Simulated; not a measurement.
# YTl, a composed functional: a self-consistent calculation at fixed positions

Program: an electronic-structure code (development build), plane waves with its own PAW datasets. The cell is a known structure type with other elements put in, at an estimated volume. It was generated, and needn't be a real material.

## Input

Lengths are in Å, energies in eV and positions fractional. Keys for the starting density, mixing and convergence are left out.

```yaml
crystal:
  lattice:
    - [0.0, 2.994283, 2.994283]
    - [2.994283, 0.0, 2.994283]
    - [2.994283, 2.994283, 0.0]
  atoms:
    - { symbol: "Y", position: [0.5, 0.5, 0.5] }
    - { symbol: Tl, position: [0.0, 0.0, 0.0] }
kpoints:
  mp_grid: { grid: [3, 3, 3], shift: [0, 0, 0] }
magnetization:
  spin_polarized: false
scf:
  occupations: { method: fermi_dirac }
hamiltonian:
  pseudopotentials: { kind: paw }
  xc: { preset: r2scan0, exx: 0.154 }
basis:
  ecutwfc: 500
```

## Result

The hybrid ran on the mesh above. Its free energy and density were then corrected to a 5×5×5 mesh, by adding the change that an r2SCAN run showed between the two meshes.

- Free energy: -15316.5897 eV per cell, -7658.2949 eV per atom (its zero depends on the PAW datasets)
- Valence electrons: 24
- k-points at the start of the run: 4
- Spin: not polarised

Electrons near each atom are the smooth valence density's integral over a sphere (radii in Å: Y 1.40, Tl 1.40). The spheres may overlap, only waves up to 11 Å⁻¹ are summed, and the values aren't ionic charges.

| Atom | Electrons |
|---|---|
| Y 1 | 8.87 |
| Tl 2 | 11.58 |

Long-wave Fourier components of the smooth valence density, as its integral over the cell times exp(-iG·r), in electrons:

| h k l | d, Å | Re | Im |
|---|---|---|---|
| 0 0 1 | 3.458 | 1.94 | 0.00 |
| 0 1 0 | 3.458 | 1.94 | 0.00 |
| 1 0 0 | 3.458 | 1.94 | 0.00 |
| 1 1 1 | 3.458 | 1.94 | 0.00 |
| 0 1 1 | 2.994 | 12.0 | 0.00 |
| 1 0 1 | 2.994 | 12.0 | 0.00 |
| 1 1 0 | 2.994 | 12.0 | 0.00 |
| 0 1 -1 | 2.117 | 7.40 | 0.00 |
| 1 0 -1 | 2.117 | 7.40 | 0.00 |
| 1 1 2 | 2.117 | 7.40 | 0.00 |
| 1 2 1 | 2.117 | 7.40 | 0.00 |
| 1 -1 0 | 2.117 | 7.40 | 0.00 |
| 2 1 1 | 2.117 | 7.40 | 0.00 |
| 0 1 2 | 1.806 | 0.73 | 0.00 |

A later search on this cell and these settings reached a state 20 meV per atom lower, so the state above isn't the ground state.
